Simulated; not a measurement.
# Ga3Pd2La, PBE0: a self-consistent calculation at fixed positions

Program: an electronic-structure code (development build), plane waves with its own PAW datasets. The cell is a crystal's, with a point defect. It was generated, and needn't be a real material.

## Input

Lengths are in Å, energies in eV and positions fractional. Keys for the starting density, mixing and convergence are left out.

```yaml
crystal:
  lattice:
    - [5.44124, -0.0374, -0.029176]
    - [-2.75301, 4.724549, -0.027874]
    - [-0.022916, -0.038511, 4.252775]
  atoms:
    - { symbol: Ga, position: [0.497721, 0.992148, 0.516752], spin: 0.0 }
    - { symbol: Ga, position: [0.484557, 0.484976, 0.49846], spin: 0.0 }
    - { symbol: Pd, position: [0.006425, 0.508129, 0.501959], spin: 1.0 }
    - { symbol: La, position: [0.002086, 0.002884, 0.008429], spin: 0.0 }
    - { symbol: Ga, position: [0.337301, 0.666926, 0.003056], spin: 0.0 }
    - { symbol: Pd, position: [0.661234, 0.33132, 0.005349], spin: 1.0 }
kpoints:
  mp_grid: { grid: [2, 2, 3], shift: [0, 0, 0] }
magnetization:
  spin_polarized: true
scf:
  occupations: { method: fermi_dirac, width: 0.0854 }
hamiltonian:
  pseudopotentials: { kind: paw }
  xc: pbe0
basis:
  ecutwfc: 420
```

## Result

The hybrid ran on the mesh above. Its free energy and density were then corrected to a 4×4×4 mesh, by adding the change that a PBE run showed between the two meshes.

- Free energy: -31557.8294 eV per cell, -5259.6382 eV per atom (its zero depends on the PAW datasets)
- Valence electrons: 86
- k-points at the start of the run: 8
- Spin: collinear, with every site's spin moment under 0.01 μB

Electrons near each atom are the smooth valence density's integral over a sphere (radii in Å: Ga 1.40, Pd 1.40, La 1.40). The spheres may overlap, only waves up to 11 Å⁻¹ are summed, and the values aren't ionic charges.

| Atom | Electrons |
|---|---|
| Ga 1 | 12.19 |
| Ga 2 | 12.18 |
| Pd 3 | 17.49 |
| La 4 | 8.14 |
| Ga 5 | 12.24 |
| Pd 6 | 17.54 |

Long-wave Fourier components of the smooth valence density, as its integral over the cell times exp(-iG·r), in electrons:

| h k l | d, Å | Re | Im |
|---|---|---|---|
| 1 -1 0 | 4.739 | -20.5 | -3.23 |
| 0 1 0 | 4.705 | -20.8 | -3.42 |
| 1 0 0 | 4.682 | -13.6 | 1.45 |
| 0 0 1 | 4.252 | -4.28 | 0.17 |
| 0 1 -1 | 3.184 | 6.18 | -3.84 |
| 1 0 -1 | 3.177 | -0.82 | 4.54 |
| 1 -1 -1 | 3.165 | 6.30 | -1.53 |
| 1 -1 1 | 3.164 | 5.83 | -3.88 |
| 0 1 1 | 3.127 | 5.47 | -1.80 |
| 1 0 1 | 3.119 | -0.45 | 3.16 |
| 1 -2 0 | 2.734 | 16.3 | 2.18 |
| 2 -1 0 | 2.720 | 11.8 | -0.50 |
| 1 1 0 | 2.701 | 11.5 | 2.30 |
| 2 -2 0 | 2.369 | 18.0 | 0.87 |

This state isn't known to be the ground state.
